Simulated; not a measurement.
# Ag4S6Ge2, PBEsol: a self-consistent calculation at fixed positions

Program: an electronic-structure code (development build), plane waves with its own PAW datasets. The cell is a crystal's, with a point defect. It was generated, and needn't be a real material.

## Input

Lengths are in Å, energies in eV and positions fractional. Keys for the starting density, mixing and convergence are left out.

```yaml
crystal:
  lattice:
    - [6.149899, 3.487815, -0.084086]
    - [6.197106, -3.566445, -0.133772]
    - [0.117216, -0.044527, -6.260838]
  atoms:
    - { symbol: Ag, position: [0.046431, 0.275223, 0.067988] }
    - { symbol: Ag, position: [0.995453, 0.699155, 0.554779] }
    - { symbol: Ag, position: [0.697342, 0.984842, 0.036682] }
    - { symbol: Ag, position: [0.329215, 0.97274, 0.506959] }
    - { symbol: S, position: [0.259941, 0.702217, 0.681355] }
    - { symbol: S, position: [0.667632, 0.328183, 0.179793] }
    - { symbol: Ge, position: [0.934795, 0.36939, 0.612366] }
    - { symbol: S, position: [0.081588, 0.669477, 0.082709] }
    - { symbol: S, position: [0.699287, 0.057373, 0.585912] }
    - { symbol: S, position: [0.386289, 0.918201, 0.132061] }
    - { symbol: S, position: [0.406945, 0.606855, 0.09043] }
    - { symbol: Ge, position: [0.572973, 0.453929, 0.588184] }
kpoints:
  mp_grid: { grid: [3, 3, 3], shift: [0.5, 0.0, 0.0] }
magnetization:
  spin_polarized: false
scf:
  occupations: { method: methfessel_paxton, width: 0.1567 }
  lower_state_search: "off"
hamiltonian:
  pseudopotentials: { kind: paw }
  xc: pbesol
basis:
  ecutwfc: 420
```

## Result

- Free energy: -43899.7388 eV per cell, -3658.3116 eV per atom (its zero depends on the PAW datasets)
- Energy extrapolated to zero smearing: -43899.7356 eV per cell
- Valence electrons: 140
- k-points at the start of the run: 14
- Spin: not polarised

Electrons near each atom are the smooth valence density's integral over a sphere (radii in Å: Ag 1.40, S 1.32, Ge 1.40). The spheres may overlap, only waves up to 11 Å⁻¹ are summed, and the values aren't ionic charges.

| Atom | Electrons |
|---|---|
| Ag 1 | 17.92 |
| Ag 2 | 18.41 |
| Ag 3 | 17.97 |
| Ag 4 | 18.04 |
| S 5 | 5.81 |
| S 6 | 5.47 |
| Ge 7 | 12.75 |
| S 8 | 5.30 |
| S 9 | 5.22 |
| S 10 | 5.40 |
| S 11 | 5.72 |
| Ge 12 | 13.12 |

Long-wave Fourier components of the smooth valence density, as the integral over the cell of the density times exp(-iG·r), in electrons:

| h k l | d, Å | Re | Im |
|---|---|---|---|
| 0 0 1 | 6.257 | -13.7 | 4.22 |
| 1 1 0 | 6.170 | -4.58 | -7.75 |
| 0 1 0 | 6.157 | 4.24 | -0.52 |
| 1 0 0 | 6.090 | 12.3 | 3.00 |
| 1 1 1 | 4.475 | -9.45 | 13.3 |
| 0 1 1 | 4.456 | 6.50 | -26.9 |
| 1 0 1 | 4.377 | -2.22 | 14.6 |
| 1 0 -1 | 4.351 | 3.69 | 5.61 |
| 0 1 -1 | 4.324 | 17.0 | -3.49 |
| 1 1 -1 | 4.316 | -4.14 | 3.97 |
| 1 2 0 | 3.573 | -53.5 | 6.10 |
| 2 1 0 | 3.534 | -48.5 | 2.05 |
| 1 -1 0 | 3.527 | -27.9 | 1.89 |
| 1 2 1 | 3.155 | -0.61 | 23.3 |

This state isn't known to be the ground state.
